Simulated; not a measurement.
# Tl2Fe2Se3, PBEsol with spin-orbit coupling: a self-consistent calculation at fixed positions

Program: an electronic-structure code (development build), plane waves with its own PAW datasets. The cell is a crystal's, with a point defect. It was generated, and needn't be a real material.

## Input

Lengths are in Å, energies in eV and positions fractional. Keys for the starting density, mixing and convergence are left out.

```yaml
crystal:
  lattice:
    - [-0.01248, 5.385102, -0.011984]
    - [5.815674, -2.706251, 0.026978]
    - [2.700782, 2.699856, -6.233488]
  atoms:
    - { symbol: Tl, position: [0.01345, 0.726009, 0.642266] }
    - { symbol: Tl, position: [0.967716, 0.304736, 0.352309] }
    - { symbol: Fe, position: [0.262781, 0.997669, 0.00642] }
    - { symbol: Fe, position: [0.732504, 0.006228, 0.012361] }
    - { symbol: Se, position: [0.298822, 0.220155, 0.6853] }
    - { symbol: Se, position: [0.761829, 0.786081, 0.294078] }
    - { symbol: Se, position: [0.593548, 0.257583, 0.09336] }
kpoints:
  mp_grid: { grid: [4, 4, 3], shift: [0.0, 0.0, 0.0] }
magnetization:
  noncollinear: true
  spin_orbit: true
scf:
  occupations: { method: fermi_dirac }
hamiltonian:
  pseudopotentials: { kind: paw_fr }
  xc: pbesol
total_charge: 1
basis:
  ecutwfc: 420
```

## Result

- Free energy: -47837.9920 eV per cell, -6833.9989 eV per atom (its zero depends on the PAW datasets)
- Energy extrapolated to zero smearing: -47837.8353 eV per cell
- Valence electrons: 105
- k-points at the start of the run: 26
- Spin: spinor wavefunctions, with every site's spin moment under 0.01 μB

Electrons near each atom are the smooth valence density's integral over a sphere (radii in Å: Tl 1.40, Fe 1.40, Se 1.40). The spheres may overlap, only waves up to 11 Å⁻¹ are summed, and the values aren't ionic charges.

| Atom | Electrons |
|---|---|
| Tl 1 | 11.11 |
| Tl 2 | 11.10 |
| Fe 3 | 15.68 |
| Fe 4 | 15.68 |
| Se 5 | 14.81 |
| Se 6 | 14.93 |
| Se 7 | 15.12 |

Long-wave Fourier components of the smooth valence density, as its integral over the cell times exp(-iG·r), in electrons:

| h k l | d, Å | Re | Im |
|---|---|---|---|
| 0 0 1 | 6.237 | 18.1 | -10.6 |
| 0 1 0 | 5.336 | 28.4 | -13.9 |
| 0 1 1 | 5.194 | 31.0 | -11.2 |
| 1 -1 0 | 4.785 | 7.50 | -17.1 |
| 1 0 1 | 4.777 | 9.10 | 8.45 |
| 1 -1 1 | 4.253 | 2.55 | -2.35 |
| 1 0 0 | 4.227 | 1.87 | 8.69 |
| 1 0 2 | 3.469 | -17.9 | 11.9 |
| 1 -1 -1 | 3.461 | -24.8 | -9.71 |
| 0 1 -1 | 3.438 | 21.4 | -8.60 |
| 0 1 2 | 3.325 | 10.5 | -10.2 |
| 1 -2 0 | 3.137 | 6.25 | -9.99 |
| 1 1 1 | 3.122 | 8.17 | 2.72 |
| 0 0 2 | 3.119 | 6.65 | -15.4 |

A later search on this cell and these settings reached a state 163 meV per atom lower, so the state above isn't the ground state.
